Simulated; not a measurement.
# Ti2F6Tl2, PBEsol: a self-consistent calculation at fixed positions

Program: an electronic-structure code (development build), plane waves with its own PAW datasets. The cell is a known structure type with other elements put in, at an estimated volume. It was generated, and needn't be a real material.

## Input

Lengths are in Å, energies in eV and positions fractional. Keys for the starting density, mixing and convergence are left out.

```yaml
crystal:
  lattice:
    - [0.0, 4.31056382, 4.31056382]
    - [4.31056382, 0.0, 4.31056382]
    - [4.31056382, 4.31056382, 0.0]
  atoms:
    - { symbol: Ti, position: [0.0, 0.0, 0.0], spin: 2.0 }
    - { symbol: Ti, position: [0.5, 0.5, 0.5], spin: 2.0 }
    - { symbol: F, position: [0.75, 0.25, 0.25] }
    - { symbol: F, position: [0.25, 0.75, 0.75] }
    - { symbol: F, position: [0.25, 0.75, 0.25] }
    - { symbol: F, position: [0.75, 0.25, 0.75] }
    - { symbol: F, position: [0.25, 0.25, 0.75] }
    - { symbol: F, position: [0.75, 0.75, 0.25] }
    - { symbol: Tl, position: [0.25, 0.25, 0.25] }
    - { symbol: Tl, position: [0.75, 0.75, 0.75] }
kpoints:
  mp_grid: { grid: [4, 4, 4], shift: [0.0, 0.0, 0.0] }
magnetization:
  spin_polarized: true
scf:
  occupations: { method: fermi_dirac, width: 0.0882 }
hamiltonian:
  pseudopotentials: { kind: paw }
  xc: pbesol
basis:
  ecutwfc: 420
```

## Result

- Free energy: -32348.3078 eV per cell, -3234.8308 eV per atom (its zero depends on the PAW datasets)
- Energy extrapolated to zero smearing: -32348.1978 eV per cell
- Valence electrons: 92
- k-points at the start of the run: 8
- Spin: collinear
- Total spin moment of the cell: about 3.9 μB

Electrons near each atom are the smooth valence density's integral over a sphere (radii in Å: Ti 1.40, F 0.96, Tl 1.40). The spheres may overlap, only waves up to 11 Å⁻¹ are summed, and the values aren't ionic charges. The spin moments are the program's own, from other spheres that don't overlap.

| Atom | Electrons | Spin moment, μB |
|---|---|---|
| Ti 1 | 10.87 | 1.27 |
| Ti 2 | 10.87 | 1.27 |
| F 3 | 6.67 | 0.01 |
| F 4 | 6.67 | 0.01 |
| F 5 | 6.67 | 0.01 |
| F 6 | 6.67 | 0.01 |
| F 7 | 6.67 | 0.01 |
| F 8 | 6.67 | 0.01 |
| Tl 9 | 11.11 | 0.03 |
| Tl 10 | 11.11 | 0.03 |

Long-wave Fourier components of the smooth valence density, as its integral over the cell times exp(-iG·r), in electrons:

| h k l | d, Å | Re | Im |
|---|---|---|---|
| 0 1 1 | 4.311 | 12.1 | 0.00 |
| 1 0 1 | 4.311 | 12.1 | 0.00 |
| 1 1 0 | 4.311 | 12.1 | 0.00 |
| 0 1 -1 | 3.048 | 17.8 | 0.00 |
| 1 0 -1 | 3.048 | 17.8 | 0.00 |
| 1 1 2 | 3.048 | 17.8 | 0.00 |
| 1 2 1 | 3.048 | 17.8 | 0.00 |
| 1 -1 0 | 3.048 | 17.8 | 0.00 |
| 2 1 1 | 3.048 | 17.8 | 0.00 |
| 0 2 0 | 2.489 | -27.7 | 0.00 |
| 2 0 0 | 2.489 | -27.7 | 0.00 |
| 2 2 2 | 2.489 | -27.7 | 0.00 |
| 0 0 2 | 2.489 | -27.7 | 0.00 |
| 0 2 2 | 2.155 | 45.3 | 0.00 |

This state isn't known to be the ground state.
